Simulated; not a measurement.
# S8P8, a composed functional: a self-consistent calculation at fixed positions

Program: an electronic-structure code (development build), plane waves with its own PAW datasets. The cell is a slab in vacuum. It was generated, and needn't be a real material.

## Input

Lengths are in Å, energies in eV and positions fractional. Keys for the starting density, mixing and convergence are left out.

```yaml
crystal:
  lattice:
    - [6.574866, 0.0, 0.0]
    - [1.380699, -8.550663, 0.0]
    - [0.0, 0.0, 22.12117739]
  atoms:
    - { symbol: S, position: [0.575225, 0.362481, 0.59702842] }
    - { symbol: S, position: [0.517313, 0.854673, 0.61575282] }
    - { symbol: P, position: [0.542254, 0.134394, 0.38424718] }
    - { symbol: P, position: [0.271555, 0.461341, 0.58834847] }
    - { symbol: P, position: [0.529338, 0.937496, 0.52559466] }
    - { symbol: P, position: [0.804088, 0.715402, 0.6147362] }
    - { symbol: S, position: [0.030757, 0.291765, 0.44873968] }
    - { symbol: S, position: [0.96235, 0.812722, 0.47711032] }
    - { symbol: S, position: [0.539784, 0.353007, 0.42860569] }
    - { symbol: S, position: [0.178297, 0.264856, 0.59935469] }
    - { symbol: S, position: [0.559805, 0.716598, 0.48937961] }
    - { symbol: S, position: [0.961455, 0.930765, 0.60498554] }
    - { symbol: P, position: [0.228344, 0.445458, 0.39218401] }
    - { symbol: P, position: [0.186886, 0.073544, 0.39413084] }
    - { symbol: P, position: [0.852699, 0.655458, 0.52663908] }
    - { symbol: P, position: [0.832565, 0.978837, 0.51936721] }
kpoints:
  mp_grid: { grid: [3, 2, 1], shift: [0.5, 0.0, 0.0] }
magnetization:
  spin_polarized: false
scf:
  occupations: { method: fermi_dirac, width: 0.0238 }
  lower_state_search: "off"
hamiltonian:
  pseudopotentials: { kind: paw }
  xc: { exchange: r2scan, correlation: pbe }
efield:
  axis: 3
  dipole_correction: true
  amplitude: -0.179
basis:
  ecutwfc: 500
```

## Result

- Free energy: -13313.3551 eV per cell, -832.0847 eV per atom (its zero depends on the PAW datasets)
- Energy extrapolated to zero smearing: -13313.3374 eV per cell
- Valence electrons: 88
- k-points at the start of the run: 4
- Spin: not polarised

Electrons near each atom are the smooth valence density's integral over a sphere (radii in Å: S 1.32, P 1.39). The spheres may overlap, only waves up to 11 Å⁻¹ are summed, and the values aren't ionic charges.

| Atom | Electrons |
|---|---|
| S 1 | 5.27 |
| S 2 | 5.56 |
| P 3 | 4.24 |
| P 4 | 4.92 |
| P 5 | 5.12 |
| P 6 | 4.98 |
| S 7 | 5.15 |
| S 8 | 6.06 |
| S 9 | 5.36 |
| S 10 | 5.43 |
| S 11 | 5.63 |
| S 12 | 5.43 |
| P 13 | 4.16 |
| P 14 | 4.04 |
| P 15 | 5.42 |
| P 16 | 5.67 |

Long-wave Fourier components of the smooth valence density, as its integral over the cell times exp(-iG·r), in electrons:

| h k l | d, Å | Re | Im |
|---|---|---|---|
| 0 0 1 | 22.121 | -75.1 | 7.50 |
| 0 0 2 | 11.061 | 43.2 | -11.0 |
| 0 1 0 | 8.551 | 3.90 | 0.00 |
| 0 1 1 | 7.976 | -11.6 | -0.75 |
| 0 1 -1 | 7.976 | 5.17 | -2.14 |
| 0 0 3 | 7.374 | -8.59 | 8.74 |
| 0 1 2 | 6.765 | 14.3 | 3.81 |
| 0 1 -2 | 6.765 | -10.6 | 6.52 |
| 1 0 0 | 6.491 | -2.66 | 3.48 |
| 1 0 1 | 6.228 | -3.04 | -3.95 |
| 1 0 -1 | 6.228 | 6.15 | -4.63 |
| 1 1 0 | 5.619 | -11.5 | 8.08 |
| 1 0 2 | 5.598 | 7.63 | 6.04 |
| 1 0 -2 | 5.598 | -5.52 | 6.51 |

This state isn't known to be the ground state.
